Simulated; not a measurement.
# S4N4C4Ca2, r2SCAN: a self-consistent calculation at fixed positions

Program: an electronic-structure code (development build), plane waves with its own PAW datasets. The cell is a known structure type with other elements put in, at an estimated volume, with no exact symmetry. It was generated, and needn't be a real material.

## Input

Lengths are in Å, energies in eV and positions fractional. Keys for the starting density, mixing and convergence are left out.

```yaml
crystal:
  lattice:
    - [4.9496372, 3.34580719, 0.00732672]
    - [4.87709644, -3.23721037, 0.00220647]
    - [0.10730393, -0.00500153, -7.97375596]
  atoms:
    - { symbol: S, position: [0.74126, 0.853727, 0.325375] }
    - { symbol: S, position: [0.149634, 0.26155, 0.177622] }
    - { symbol: S, position: [0.262623, 0.146491, 0.666762] }
    - { symbol: S, position: [0.852219, 0.742367, 0.823265] }
    - { symbol: "N", position: [0.766534, 0.351452, 0.551807] }
    - { symbol: "N", position: [0.664351, 0.2336, 0.948067] }
    - { symbol: "N", position: [0.232705, 0.659317, 0.447772] }
    - { symbol: "N", position: [0.342818, 0.765422, 0.051646] }
    - { symbol: C, position: [0.9688, 0.258879, 0.608096] }
    - { symbol: C, position: [0.745072, 0.022801, 0.894803] }
    - { symbol: C, position: [0.020233, 0.75367, 0.39592] }
    - { symbol: C, position: [0.250233, 0.981768, 0.103536] }
    - { symbol: Ca, position: [0.592459, 0.414665, 0.254487] }
    - { symbol: Ca, position: [0.411313, 0.599472, 0.749223] }
kpoints:
  mp_grid: { grid: [3, 4, 3], shift: [0.5, 0.5, 0.5] }
magnetization:
  spin_polarized: false
scf:
  occupations: { method: fermi_dirac }
  lower_state_search: "off"
hamiltonian:
  pseudopotentials: { kind: paw }
  xc: r2scan
basis:
  ecutwfc: 500
```

## Result

- Free energy: -9818.9485 eV per cell, -701.3535 eV per atom (its zero depends on the PAW datasets)
- Energy extrapolated to zero smearing: -9818.9485 eV per cell
- Valence electrons: 80
- k-points at the start of the run: 18
- Spin: not polarised

Electrons near each atom are the smooth valence density's integral over a sphere (radii in Å: S 1.32, N 1.02, C 1.06, Ca 1.40). The spheres may overlap, only waves up to 11 Å⁻¹ are summed, and the values aren't ionic charges.

| Atom | Electrons |
|---|---|
| S 1 | 5.64 |
| S 2 | 5.66 |
| S 3 | 5.55 |
| S 4 | 5.68 |
| N 5 | 5.27 |
| N 6 | 5.24 |
| N 7 | 5.18 |
| N 8 | 5.19 |
| C 9 | 4.60 |
| C 10 | 4.66 |
| C 11 | 4.53 |
| C 12 | 4.56 |
| Ca 13 | 8.28 |
| Ca 14 | 8.27 |

Long-wave Fourier components of the smooth valence density, as the integral over the cell of the density times exp(-iG·r), in electrons:

| h k l | d, Å | Re | Im |
|---|---|---|---|
| 0 0 1 | 7.974 | -0.59 | -0.03 |
| 1 0 0 | 5.525 | -5.84 | 0.44 |
| 0 1 0 | 5.413 | -5.86 | 0.69 |
| 1 1 0 | 4.912 | 15.5 | -0.97 |
| 1 0 1 | 4.553 | -7.35 | -0.10 |
| 1 0 -1 | 4.529 | -6.98 | 0.16 |
| 0 1 1 | 4.496 | 7.19 | 0.18 |
| 0 1 -1 | 4.462 | 8.09 | -0.21 |
| 1 1 1 | 4.206 | 0.37 | 0.20 |
| 1 1 -1 | 4.159 | -0.15 | 0.09 |
| 0 0 2 | 3.987 | -6.21 | 0.18 |
| 1 -1 0 | 3.291 | -0.22 | -0.03 |
| 1 0 2 | 3.242 | -5.44 | -0.39 |
| 1 0 -2 | 3.224 | 18.4 | -0.15 |

This state isn't known to be the ground state.
